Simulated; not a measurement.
# Cu2Bi4O8, a composed functional: a self-consistent calculation at fixed positions

Program: an electronic-structure code (development build), plane waves with its own PAW datasets. The cell matches entry 2002233 of the Crystallography Open Database, at 0.982 times its volume per atom.

## Input

Lengths are in Å, energies in eV and positions fractional. Keys for the starting density, mixing and convergence are left out.

```yaml
crystal:
  lattice:
    - [-4.21626587, 4.21626587, 2.88886769]
    - [4.21626587, -4.21626587, 2.88886769]
    - [4.21626587, 4.21626587, -2.88886769]
  atoms:
    - { symbol: Cu, position: [0.1763, 0.1763, 0.0] }
    - { symbol: Cu, position: [0.671, 0.671, 0.0] }
    - { symbol: Bi, position: [0.3316, 0.1683, 0.4999] }
    - { symbol: Bi, position: [0.1683, 0.6684, 0.8367] }
    - { symbol: Bi, position: [0.6684, 0.8317, 0.5001] }
    - { symbol: Bi, position: [0.8317, 0.3316, 0.1633] }
    - { symbol: O, position: [0.857, 0.752, 0.301] }
    - { symbol: O, position: [0.752, 0.451, 0.895] }
    - { symbol: O, position: [0.451, 0.556, 0.699] }
    - { symbol: O, position: [0.556, 0.857, 0.105] }
    - { symbol: O, position: [0.262, 0.363, 0.303] }
    - { symbol: O, position: [0.363, 0.06, 0.101] }
    - { symbol: O, position: [0.06, 0.959, 0.697] }
    - { symbol: O, position: [0.959, 0.262, 0.899] }
kpoints:
  mp_grid: { grid: [4, 4, 3], shift: [0.5, 0.5, 0.5] }
magnetization:
  spin_polarized: false
scf:
  occupations: { method: fermi_dirac }
  lower_state_search: "off"
hamiltonian:
  pseudopotentials: { kind: paw }
  xc: { exchange: slater, correlation: lda }
basis:
  ecutwfc: 420
```

## Result

- Free energy: -65889.7676 eV per cell, -4706.4120 eV per atom (its zero depends on the PAW datasets)
- Energy extrapolated to zero smearing: -65889.7040 eV per cell
- Valence electrons: 146
- k-points at the start of the run: 24
- Spin: not polarised

Electrons near each atom are the smooth valence density's integral over a sphere (radii in Å: Cu 1.40, Bi 1.40, O 0.95). The spheres may overlap, only waves up to 11 Å⁻¹ are summed, and the values aren't ionic charges.

| Atom | Electrons |
|---|---|
| Cu 1 | 19.42 |
| Cu 2 | 19.44 |
| Bi 3 | 12.78 |
| Bi 4 | 12.78 |
| Bi 5 | 12.78 |
| Bi 6 | 12.78 |
| O 7 | 5.62 |
| O 8 | 5.62 |
| O 9 | 5.62 |
| O 10 | 5.62 |
| O 11 | 5.63 |
| O 12 | 5.63 |
| O 13 | 5.63 |
| O 14 | 5.63 |

Long-wave Fourier components of the smooth valence density, as the integral over the cell of the density times exp(-iG·r), in electrons:

| h k l | d, Å | Re | Im |
|---|---|---|---|
| 0 0 1 | 5.963 | 34.0 | 0.00 |
| 1 -1 0 | 5.963 | 34.0 | 0.00 |
| 0 1 0 | 4.766 | -0.95 | -0.51 |
| 0 1 -1 | 4.766 | -0.95 | -0.51 |
| 1 0 0 | 4.766 | -0.95 | -0.51 |
| 1 0 -1 | 4.766 | -0.95 | -0.51 |
| 1 -1 1 | 4.216 | 0.55 | 0.00 |
| 1 -1 -1 | 4.216 | 0.55 | 0.00 |
| 0 1 1 | 3.158 | -19.0 | -9.13 |
| 0 1 -2 | 3.158 | 18.5 | 8.84 |
| 1 0 1 | 3.158 | 18.5 | 8.84 |
| 1 0 -2 | 3.158 | -19.0 | -9.13 |
| 1 -2 0 | 3.158 | 18.5 | -8.84 |
| 1 -2 1 | 3.158 | -19.0 | 9.13 |

This state isn't known to be the ground state.
